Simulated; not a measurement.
# MgSb, a composed functional: a self-consistent calculation at fixed positions

Program: an electronic-structure code (development build), plane waves with its own PAW datasets. The cell is a known structure type with other elements put in, at an estimated volume. It was generated, and needn't be a real material.

## Input

Lengths are in Å, energies in eV and positions fractional. Keys for the starting density, mixing and convergence are left out.

```yaml
crystal:
  lattice:
    - [0.0, 3.073428, 3.073428]
    - [3.073428, 0.0, 3.073428]
    - [3.073428, 3.073428, 0.0]
  atoms:
    - { symbol: Mg, position: [0.0, 0.0, 0.0] }
    - { symbol: Sb, position: [0.25, 0.25, 0.25] }
kpoints:
  mp_grid: { grid: [5, 5, 5], shift: [0.0, 0.0, 0.0] }
magnetization:
  spin_polarized: false
scf:
  occupations: { method: tetrahedron }
  lower_state_search: "off"
hamiltonian:
  pseudopotentials: { kind: paw }
  xc: { exchange: { slater: 0.37, rpbe: 0.63 }, correlation: pbe }
basis:
  ecutwfc: 420
```

## Result

- Free energy: -8325.7914 eV per cell, -4162.8957 eV per atom (its zero depends on the PAW datasets)
- Valence electrons: 25
- k-points at the start of the run: 10
- Spin: not polarised

Electrons near each atom are the smooth valence density's integral over a sphere (radii in Å: Mg 1.40, Sb 1.40). The spheres may overlap, only waves up to 11 Å⁻¹ are summed, and the values aren't ionic charges.

| Atom | Electrons |
|---|---|
| Mg 1 | 9.15 |
| Sb 2 | 13.24 |

Long-wave Fourier components of the smooth valence density, as its integral over the cell times exp(-iG·r), in electrons:

| h k l | d, Å | Re | Im |
|---|---|---|---|
| 0 0 1 | 3.549 | 7.56 | -10.1 |
| 0 1 0 | 3.549 | 7.56 | -10.1 |
| 1 0 0 | 3.549 | 7.56 | -10.1 |
| 1 1 1 | 3.549 | 7.56 | 10.1 |
| 0 1 1 | 3.073 | -1.89 | 0.00 |
| 1 0 1 | 3.073 | -1.89 | 0.00 |
| 1 1 0 | 3.073 | -1.89 | 0.00 |
| 1 2 1 | 2.173 | 12.5 | 0.00 |
| 2 1 1 | 2.173 | 12.5 | 0.00 |
| 0 1 -1 | 2.173 | 12.5 | 0.00 |
| 1 0 -1 | 2.173 | 12.5 | 0.00 |
| 1 1 2 | 2.173 | 12.5 | 0.00 |
| 1 -1 0 | 2.173 | 12.5 | 0.00 |
| 0 1 2 | 1.853 | 5.44 | 5.26 |

This state isn't known to be the ground state.
